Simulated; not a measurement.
# Lu2O8N2, PBE: a self-consistent calculation at fixed positions

Program: an electronic-structure code (development build), plane waves with its own PAW datasets. The cell is a known structure type with other elements put in, then strained and with its atoms displaced. It was generated, and needn't be a real material.

## Input

Lengths are in Å, energies in eV and positions fractional. Keys for the starting density, mixing and convergence are left out.

```yaml
crystal:
  lattice:
    - [-3.545401, 3.484917, 3.085434]
    - [3.551902, -3.425359, 3.025276]
    - [3.559782, 3.439741, -3.017904]
  atoms:
    - { symbol: Lu, position: [0.977473, 0.0109, 0.000547] }
    - { symbol: Lu, position: [0.760383, 0.275655, 0.525859] }
    - { symbol: O, position: [0.481257, 0.319062, 0.172017] }
    - { symbol: O, position: [0.053556, 0.391545, 0.34101] }
    - { symbol: O, position: [0.182267, 0.362573, 0.819428] }
    - { symbol: O, position: [0.040149, 0.768394, 0.686964] }
    - { symbol: O, position: [0.213046, 0.931918, 0.320423] }
    - { symbol: O, position: [0.675329, 0.499676, 0.800781] }
    - { symbol: O, position: [0.589646, 0.905, 0.693792] }
    - { symbol: O, position: [0.680441, 0.842224, 0.175859] }
    - { symbol: "N", position: [0.481596, 0.498488, 0.984975] }
    - { symbol: "N", position: [0.23896, 0.726636, 0.479462] }
kpoints:
  mp_grid: { grid: [4, 4, 4], shift: [0.0, 0.0, 0.0] }
magnetization:
  spin_polarized: false
scf:
  occupations: { method: fermi_dirac }
  lower_state_search: "off"
hamiltonian:
  pseudopotentials: { kind: paw }
  xc: pbe
basis:
  ecutwfc: 420
```

## Result

- Free energy: -34761.5627 eV per cell, -2896.7969 eV per atom (its zero depends on the PAW datasets)
- Energy extrapolated to zero smearing: -34761.5123 eV per cell
- Valence electrons: 108
- k-points at the start of the run: 36
- Spin: not polarised

Electrons near each atom are the smooth valence density's integral over a sphere (radii in Å: Lu 1.40, O 0.95, N 1.02). The spheres may overlap, only waves up to 11 Å⁻¹ are summed, and the values aren't ionic charges.

| Atom | Electrons |
|---|---|
| Lu 1 | 23.03 |
| Lu 2 | 22.93 |
| O 3 | 5.51 |
| O 4 | 5.60 |
| O 5 | 5.72 |
| O 6 | 5.45 |
| O 7 | 5.46 |
| O 8 | 5.52 |
| O 9 | 5.53 |
| O 10 | 5.55 |
| N 11 | 4.80 |
| N 12 | 4.47 |

Long-wave Fourier components of the smooth valence density, as its integral over the cell times exp(-iG·r), in electrons:

| h k l | d, Å | Re | Im |
|---|---|---|---|
| 0 0 1 | 4.971 | 0.05 | 4.32 |
| 1 -1 0 | 4.951 | 3.28 | 1.85 |
| 0 1 0 | 4.639 | 10.5 | -15.1 |
| 1 0 -1 | 4.630 | 15.7 | -11.4 |
| 1 0 0 | 4.626 | 17.3 | 17.9 |
| 0 1 -1 | 4.537 | 17.4 | 16.5 |
| 1 -1 -1 | 3.556 | 49.6 | 8.67 |
| 1 -1 1 | 3.462 | 48.9 | 3.81 |
| 1 1 -1 | 3.055 | 0.69 | 5.44 |
| 0 1 1 | 2.825 | 12.4 | 4.37 |
| 2 -1 -1 | 2.813 | 0.93 | 7.90 |
| 1 0 -2 | 2.800 | 1.87 | 6.72 |
| 1 0 1 | 2.798 | 0.86 | -7.35 |
| 1 -2 0 | 2.797 | 12.2 | -6.14 |

This state isn't known to be the ground state.
